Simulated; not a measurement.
# Os2N2, a composed functional: a self-consistent calculation at fixed positions

Program: an electronic-structure code (development build), plane waves with its own PAW datasets. The cell is a known structure type with other elements put in, then strained and with its atoms displaced. It was generated, and needn't be a real material.

## Input

Lengths are in Å, energies in eV and positions fractional. Keys for the starting density, mixing and convergence are left out.

```yaml
crystal:
  lattice:
    - [3.105705, -0.000416, -0.002299]
    - [-1.553212, 2.611951, 0.016419]
    - [-0.003744, 0.028714, 4.891355]
  atoms:
    - { symbol: Os, position: [0.671042, 0.303293, 0.591532], spin: 2.0 }
    - { symbol: Os, position: [0.357387, 0.665535, 0.075113], spin: 2.0 }
    - { symbol: "N", position: [0.642464, 0.335431, 0.993831], spin: 0.0 }
    - { symbol: "N", position: [0.283826, 0.64944, 0.470823], spin: 0.0 }
kpoints:
  mp_grid: { grid: [4, 4, 2], shift: [0, 0, 0] }
magnetization:
  spin_polarized: true
scf:
  occupations: { method: fermi_dirac }
hamiltonian:
  pseudopotentials: { kind: paw }
  xc: { exchange: pbe, correlation: pbe, exx: { coeff: 0.085 } }
basis:
  ecutwfc: 420
```

## Result

The hybrid ran on the mesh above. Its free energy and density were then corrected to a 7×7×4 mesh, by adding the change that a PBE run showed between the two meshes.

- Free energy: -23529.4373 eV per cell, -5882.3593 eV per atom (its zero depends on the PAW datasets)
- Valence electrons: 42
- k-points at the start of the run: 20
- Spin: collinear, with every site's spin moment under 0.01 μB

Electrons near each atom are the smooth valence density's integral over a sphere (radii in Å: Os 1.40, N 1.02). The spheres may overlap, only waves up to 11 Å⁻¹ are summed, and the values aren't ionic charges.

| Atom | Electrons |
|---|---|
| Os 1 | 16.22 |
| Os 2 | 16.53 |
| N 3 | 5.85 |
| N 4 | 5.68 |

Long-wave Fourier components of the smooth valence density, as its integral over the cell times exp(-iG·r), in electrons:

| h k l | d, Å | Re | Im |
|---|---|---|---|
| 0 0 1 | 4.891 | 0.70 | 0.54 |
| 1 -1 0 | 2.670 | -11.3 | 1.06 |
| 1 0 0 | 2.669 | -11.3 | 0.22 |
| 0 1 0 | 2.612 | -9.78 | -0.78 |
| 0 0 2 | 2.446 | 12.5 | -11.1 |
| 1 -1 -1 | 2.351 | -3.59 | 6.50 |
| 1 0 1 | 2.348 | -8.36 | -4.83 |
| 1 0 -1 | 2.338 | 3.97 | -5.26 |
| 1 -1 1 | 2.336 | 8.40 | 4.21 |
| 0 1 1 | 2.315 | 5.48 | 6.57 |
| 0 1 -1 | 2.293 | -7.35 | 5.33 |
| 1 -1 -2 | 1.810 | -3.79 | -2.87 |
| 1 0 2 | 1.807 | -2.48 | 3.15 |
| 1 0 -2 | 1.799 | -5.02 | -4.46 |

This state isn't known to be the ground state.
